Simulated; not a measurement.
# Cl6CuSn, LDA with spin-orbit coupling: a self-consistent calculation at fixed positions

Program: an electronic-structure code (development build), plane waves with its own PAW datasets. The cell is a known structure type with other elements put in, at an estimated volume. It was generated, and needn't be a real material.

## Input

Lengths are in Å, energies in eV and positions fractional. Keys for the starting density, mixing and convergence are left out.

```yaml
crystal:
  lattice:
    - [3.18706366, 5.52015565, 0.0]
    - [-3.18706366, 5.52015565, 0.0]
    - [-3.18706366, 1.84004756, 5.72387981]
  atoms:
    - { symbol: Cl, position: [0.421, 0.56, 0.249] }
    - { symbol: Cl, position: [0.019, 0.172, 0.249] }
    - { symbol: Cl, position: [0.809, 0.77, 0.249] }
    - { symbol: Cl, position: [0.579, 0.44, 0.751] }
    - { symbol: Cl, position: [0.981, 0.828, 0.751] }
    - { symbol: Cl, position: [0.191, 0.23, 0.751] }
    - { symbol: Cu, position: [0.5, 0.0, 0.5], spin: 1, spin_axis: [-0.46835, 0.2704, 0.84115] }
    - { symbol: Sn, position: [0.0, 0.0, 0.0] }
kpoints:
  mp_grid: { grid: [4, 4, 3], shift: [0.0, 0.5, 0.0] }
magnetization:
  noncollinear: true
  spin_orbit: true
scf:
  occupations: { method: fermi_dirac }
hamiltonian:
  pseudopotentials: { kind: paw_fr }
  xc: lda
basis:
  ecutwfc: 420
```

## Result

- Free energy: -18705.1211 eV per cell, -2338.1401 eV per atom (its zero depends on the PAW datasets)
- Energy extrapolated to zero smearing: -18704.9918 eV per cell
- Valence electrons: 75
- k-points at the start of the run: 24
- Spin: spinor wavefunctions, with every site's spin moment under 0.01 μB

Electrons near each atom are the smooth valence density's integral over a sphere (radii in Å: Cl 1.28, Cu 1.40, Sn 1.40). The spheres may overlap, only waves up to 11 Å⁻¹ are summed, and the values aren't ionic charges.

| Atom | Electrons |
|---|---|
| Cl 1 | 6.11 |
| Cl 2 | 6.11 |
| Cl 3 | 6.11 |
| Cl 4 | 6.11 |
| Cl 5 | 6.11 |
| Cl 6 | 6.11 |
| Cu 7 | 17.71 |
| Sn 8 | 12.35 |

Long-wave Fourier components of the smooth valence density, as its integral over the cell times exp(-iG·r), in electrons:

| h k l | d, Å | Re | Im |
|---|---|---|---|
| 0 0 1 | 5.724 | -5.50 | 0.00 |
| 1 1 0 | 5.255 | -0.58 | 0.00 |
| 0 1 1 | 5.255 | -0.58 | 0.00 |
| 1 0 0 | 5.255 | -0.58 | 0.00 |
| 0 1 0 | 4.643 | 23.6 | 0.00 |
| 1 0 -1 | 4.643 | 23.6 | 0.00 |
| 1 1 1 | 4.643 | 23.6 | 0.00 |
| 1 1 -1 | 3.389 | 26.6 | 0.00 |
| 0 1 2 | 3.389 | 26.6 | 0.00 |
| 1 0 1 | 3.389 | 26.6 | 0.00 |
| 1 -1 -1 | 3.187 | 13.3 | 0.00 |
| 1 2 1 | 3.187 | 13.3 | 0.00 |
| 2 1 0 | 3.187 | 13.3 | 0.00 |
| 0 1 -1 | 2.916 | -9.78 | 0.00 |

This state isn't known to be the ground state.
